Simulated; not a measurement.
# Ho2As2, PBE: a self-consistent calculation at fixed positions

Program: an electronic-structure code (development build), plane waves with its own PAW datasets. The cell is a known structure type with other elements put in, at an estimated volume. It was generated, and needn't be a real material.

## Input

Lengths are in Å, energies in eV and positions fractional. Keys for the starting density, mixing and convergence are left out.

```yaml
crystal:
  lattice:
    - [5.68630749, 2.84315375, 2.84315375]
    - [2.84315375, 5.68630749, 2.84315375]
    - [2.84315375, 2.84315375, 5.68630749]
  atoms:
    - { symbol: Ho, position: [0.0, 0.0, 0.0], spin: 4.0 }
    - { symbol: Ho, position: [0.5, 0.5, 0.5], spin: -4.0 }
    - { symbol: As, position: [0.25, 0.25, 0.25] }
    - { symbol: As, position: [0.75, 0.75, 0.75] }
kpoints:
  mp_grid: { grid: [5, 5, 5], shift: [0.0, 0.0, 0.0] }
magnetization:
  spin_polarized: true
scf:
  occupations: { method: fermi_dirac, width: 0.0483 }
hamiltonian:
  pseudopotentials: { kind: paw }
  xc: pbe
basis:
  ecutwfc: 420
```

## Result

- Free energy: -32356.2725 eV per cell, -8089.0681 eV per atom (its zero depends on the PAW datasets)
- Energy extrapolated to zero smearing: -32356.2668 eV per cell
- Valence electrons: 72
- k-points at the start of the run: 63 (the crystal's symmetry wasn't imposed)
- Spin: collinear
- Total spin moment of the cell: about 0.0 μB

Electrons near each atom are the smooth valence density's integral over a sphere (radii in Å: Ho 1.40, As 1.40). The spheres may overlap, only waves up to 11 Å⁻¹ are summed, and the values aren't ionic charges. The spin moments are the program's own, from other spheres that don't overlap.

| Atom | Electrons | Spin moment, μB |
|---|---|---|
| Ho 1 | 18.87 | 3.76 |
| Ho 2 | 18.87 | -3.76 |
| As 3 | 14.29 | 0.00 |
| As 4 | 14.29 | 0.00 |

Long-wave Fourier components of the smooth valence density, as its integral over the cell times exp(-iG·r), in electrons:

| h k l | d, Å | Re | Im |
|---|---|---|---|
| 2 2 2 | 3.283 | 7.08 | 0.00 |
| 0 1 1 | 3.283 | 7.07 | 0.00 |
| 1 1 0 | 3.283 | 7.07 | 0.00 |
| 1 0 1 | 3.283 | 7.07 | 0.00 |
| 1 2 1 | 2.843 | 45.4 | 0.00 |
| 1 1 2 | 2.843 | 45.4 | 0.00 |
| 2 1 1 | 2.843 | 45.4 | 0.00 |
| 2 3 3 | 2.010 | 33.0 | 0.00 |
| 3 2 3 | 2.010 | 33.0 | 0.00 |
| 3 3 2 | 2.010 | 33.0 | 0.00 |
| 0 1 -1 | 2.010 | 33.0 | 0.00 |
| 1 -1 0 | 2.010 | 33.0 | 0.00 |
| 1 0 -1 | 2.010 | 33.0 | 0.00 |
| 3 4 3 | 1.714 | 3.18 | 0.00 |

This state isn't known to be the ground state. An open f shell has many self-consistent states, and a run often ends in a higher one.
